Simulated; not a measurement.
# AuRb2Br6, r2SCAN: a self-consistent calculation at fixed positions

Program: an electronic-structure code (development build), plane waves with its own PAW datasets. The cell is a known structure type with other elements put in, then strained and with its atoms displaced. It was generated, and needn't be a real material.

## Input

Lengths are in Å, energies in eV and positions fractional. Keys for the starting density, mixing and convergence are left out.

```yaml
crystal:
  lattice:
    - [0.018421, 5.07975, 5.052552]
    - [5.056011, 0.037617, 5.033356]
    - [5.031216, 5.035758, 0.062412]
  atoms:
    - { symbol: Au, position: [0.986415, 0.009617, 0.971687] }
    - { symbol: Rb, position: [0.250827, 0.238607, 0.256095] }
    - { symbol: Rb, position: [0.756626, 0.745604, 0.750544] }
    - { symbol: Br, position: [0.738778, 0.284216, 0.250082] }
    - { symbol: Br, position: [0.264841, 0.746936, 0.23931] }
    - { symbol: Br, position: [0.241255, 0.760355, 0.765305] }
    - { symbol: Br, position: [0.773733, 0.233582, 0.758086] }
    - { symbol: Br, position: [0.229877, 0.265425, 0.751248] }
    - { symbol: Br, position: [0.753093, 0.736583, 0.237087] }
kpoints:
  mp_grid: { grid: [3, 3, 3], shift: [0.5, 0.5, 0.5] }
magnetization:
  spin_polarized: false
scf:
  occupations: { method: fermi_dirac }
  lower_state_search: "off"
hamiltonian:
  pseudopotentials: { kind: paw }
  xc: r2scan
basis:
  ecutwfc: 500
```

## Result

- Free energy: -36483.5855 eV per cell, -4053.7317 eV per atom (its zero depends on the PAW datasets)
- Energy extrapolated to zero smearing: -36483.5417 eV per cell
- Valence electrons: 79
- k-points at the start of the run: 14
- Spin: not polarised

Electrons near each atom are the smooth valence density's integral over a sphere (radii in Å: Au 1.40, Rb 1.40, Br 1.40). The spheres may overlap, only waves up to 11 Å⁻¹ are summed, and the values aren't ionic charges.

| Atom | Electrons |
|---|---|
| Au 1 | 18.22 |
| Rb 2 | 7.46 |
| Rb 3 | 7.47 |
| Br 4 | 6.05 |
| Br 5 | 6.05 |
| Br 6 | 6.25 |
| Br 7 | 6.48 |
| Br 8 | 6.11 |
| Br 9 | 6.10 |

Long-wave Fourier components of the smooth valence density, as its integral over the cell times exp(-iG·r), in electrons:

| h k l | d, Å | Re | Im |
|---|---|---|---|
| 1 1 1 | 5.852 | 15.3 | 3.09 |
| 1 0 0 | 5.823 | 17.6 | 1.35 |
| 0 1 0 | 5.794 | 15.3 | -0.80 |
| 0 0 1 | 5.755 | 17.5 | 2.77 |
| 1 0 1 | 5.038 | 12.3 | 6.88 |
| 0 1 1 | 5.034 | 12.7 | 4.40 |
| 1 1 0 | 5.011 | 12.7 | -1.83 |
| 2 1 1 | 3.582 | 15.3 | 3.39 |
| 1 2 1 | 3.567 | 15.8 | 3.91 |
| 1 -1 0 | 3.564 | 15.6 | 1.48 |
| 1 1 2 | 3.559 | 14.7 | 7.25 |
| 1 0 -1 | 3.536 | 15.5 | -3.12 |
| 0 1 -1 | 3.525 | 15.1 | -3.13 |
| 2 1 2 | 3.051 | 9.96 | 5.38 |

This state isn't known to be the ground state.
